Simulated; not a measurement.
# S2Ni2Y, r2SCAN: a self-consistent calculation at fixed positions

Program: an electronic-structure code (development build), plane waves with its own PAW datasets. The cell is a known structure type with other elements put in, then strained and with its atoms displaced. It was generated, and needn't be a real material.

## Input

Lengths are in Å, energies in eV and positions fractional. Keys for the starting density, mixing and convergence are left out.

```yaml
crystal:
  lattice:
    - [-0.01059, 3.915502, -0.024805]
    - [3.992351, -0.01059, 0.12649]
    - [1.837938, 1.982448, -4.708927]
  atoms:
    - { symbol: S, position: [0.389802, 0.374801, 0.232626] }
    - { symbol: S, position: [0.679026, 0.57521, 0.750081] }
    - { symbol: Ni, position: [0.778886, 0.247223, 0.500615] }
    - { symbol: Ni, position: [0.222757, 0.776459, 0.526013] }
    - { symbol: "Y", position: [0.023305, 0.022325, 0.966709] }
kpoints:
  mp_grid: { grid: [5, 5, 4], shift: [0.5, 0.5, 0.0] }
magnetization:
  spin_polarized: false
scf:
  occupations: { method: fermi_dirac }
  lower_state_search: "off"
hamiltonian:
  pseudopotentials: { kind: paw }
  xc: r2scan
basis:
  ecutwfc: 500
```

## Result

- Free energy: -17365.0751 eV per cell, -3473.0150 eV per atom (its zero depends on the PAW datasets)
- Energy extrapolated to zero smearing: -17365.0419 eV per cell
- Valence electrons: 59
- k-points at the start of the run: 51
- Spin: not polarised

Electrons near each atom are the smooth valence density's integral over a sphere (radii in Å: S 1.32, Ni 1.38, Y 1.40). The spheres may overlap, only waves up to 11 Å⁻¹ are summed, and the values aren't ionic charges.

| Atom | Electrons |
|---|---|
| S 1 | 5.61 |
| S 2 | 5.94 |
| Ni 3 | 18.10 |
| Ni 4 | 18.12 |
| Y 5 | 8.88 |

Long-wave Fourier components of the smooth valence density, as its integral over the cell times exp(-iG·r), in electrons:

| h k l | d, Å | Re | Im |
|---|---|---|---|
| 0 0 1 | 4.752 | -23.7 | 4.37 |
| 0 1 0 | 3.763 | 3.59 | -2.06 |
| 1 0 1 | 3.636 | -2.06 | 1.58 |
| 1 0 0 | 3.604 | 7.42 | -0.06 |
| 0 1 1 | 3.595 | -2.89 | 0.36 |
| 1 -1 0 | 2.800 | -16.5 | -3.47 |
| 1 1 1 | 2.787 | -16.7 | 3.92 |
| 0 1 -1 | 2.561 | 5.73 | -1.32 |
| 1 0 2 | 2.478 | 6.08 | 0.85 |
| 1 -1 1 | 2.471 | 29.2 | 0.15 |
| 1 0 -1 | 2.448 | -0.08 | -2.58 |
| 1 1 0 | 2.442 | 28.2 | -3.07 |
| 0 1 2 | 2.407 | 11.8 | 0.19 |
| 0 0 2 | 2.376 | 23.6 | -2.81 |

This state isn't known to be the ground state.
